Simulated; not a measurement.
# Si4Se4Ag4, a composed functional: a self-consistent calculation at fixed positions

Program: an electronic-structure code (development build), plane waves with its own PAW datasets. The cell is a known structure type with other elements put in, at an estimated volume. It was generated, and needn't be a real material.

## Input

Lengths are in Å, energies in eV and positions fractional. Keys for the starting density, mixing and convergence are left out.

```yaml
crystal:
  lattice:
    - [7.993029, 0.0, 0.0]
    - [0.0, 4.43205, 0.0]
    - [0.0, 0.0, 7.076305]
  atoms:
    - { symbol: Si, position: [0.4899, 0.25, 0.3254] }
    - { symbol: Si, position: [0.0101, 0.75, 0.8254] }
    - { symbol: Si, position: [0.9899, 0.25, 0.1746] }
    - { symbol: Si, position: [0.5101, 0.75, 0.6746] }
    - { symbol: Se, position: [0.3141, 0.25, 0.8933] }
    - { symbol: Se, position: [0.1859, 0.75, 0.3933] }
    - { symbol: Se, position: [0.8141, 0.25, 0.6067] }
    - { symbol: Se, position: [0.6859, 0.75, 0.1067] }
    - { symbol: Ag, position: [0.1613, 0.25, 0.5794] }
    - { symbol: Ag, position: [0.3387, 0.75, 0.0794] }
    - { symbol: Ag, position: [0.6613, 0.25, 0.9206] }
    - { symbol: Ag, position: [0.8387, 0.75, 0.4206] }
kpoints:
  mp_grid: { grid: [3, 4, 3], shift: [0.0, 0.5, 0.5] }
magnetization:
  spin_polarized: false
scf:
  occupations: { method: fermi_dirac, width: 0.0105 }
  lower_state_search: "off"
hamiltonian:
  pseudopotentials: { kind: paw }
  xc: { exchange: { rpbe: 0.77, b88: 0.23 }, correlation: pbesol }
basis:
  ecutwfc: 420
```

## Result

- Free energy: -54927.4488 eV per cell, -4577.2874 eV per atom (its zero depends on the PAW datasets)
- Energy extrapolated to zero smearing: -54927.4465 eV per cell
- Valence electrons: 156
- k-points at the start of the run: 8
- Spin: not polarised

Electrons near each atom are the smooth valence density's integral over a sphere (radii in Å: Si 1.40, Se 1.40, Ag 1.40). The spheres may overlap, only waves up to 11 Å⁻¹ are summed, and the values aren't ionic charges.

| Atom | Electrons |
|---|---|
| Si 1 | 2.66 |
| Si 2 | 2.66 |
| Si 3 | 2.66 |
| Si 4 | 2.66 |
| Se 5 | 15.03 |
| Se 6 | 15.03 |
| Se 7 | 15.03 |
| Se 8 | 15.03 |
| Ag 9 | 18.15 |
| Ag 10 | 18.15 |
| Ag 11 | 18.15 |
| Ag 12 | 18.15 |

Long-wave Fourier components of the smooth valence density, as its integral over the cell times exp(-iG·r), in electrons:

| h k l | d, Å | Re | Im |
|---|---|---|---|
| 1 0 1 | 5.298 | -42.9 | 0.00 |
| 1 0 -1 | 5.298 | -42.9 | 0.00 |
| 2 0 0 | 3.997 | -54.0 | 0.00 |
| 0 1 1 | 3.756 | 52.5 | 0.00 |
| 0 1 -1 | 3.756 | -52.5 | 0.00 |
| 0 0 2 | 3.538 | 37.9 | 0.00 |
| 2 0 1 | 3.480 | 3.26 | 0.00 |
| 2 0 -1 | 3.480 | -3.26 | 0.00 |
| 1 1 1 | 3.400 | 7.22 | 0.00 |
| 1 1 -1 | 3.400 | 7.22 | 0.00 |
| 1 -1 1 | 3.400 | -7.22 | 0.00 |
| 1 -1 -1 | 3.400 | -7.22 | 0.00 |
| 1 0 2 | 3.235 | 3.08 | 0.00 |
| 1 0 -2 | 3.235 | -3.08 | 0.00 |

This state isn't known to be the ground state.
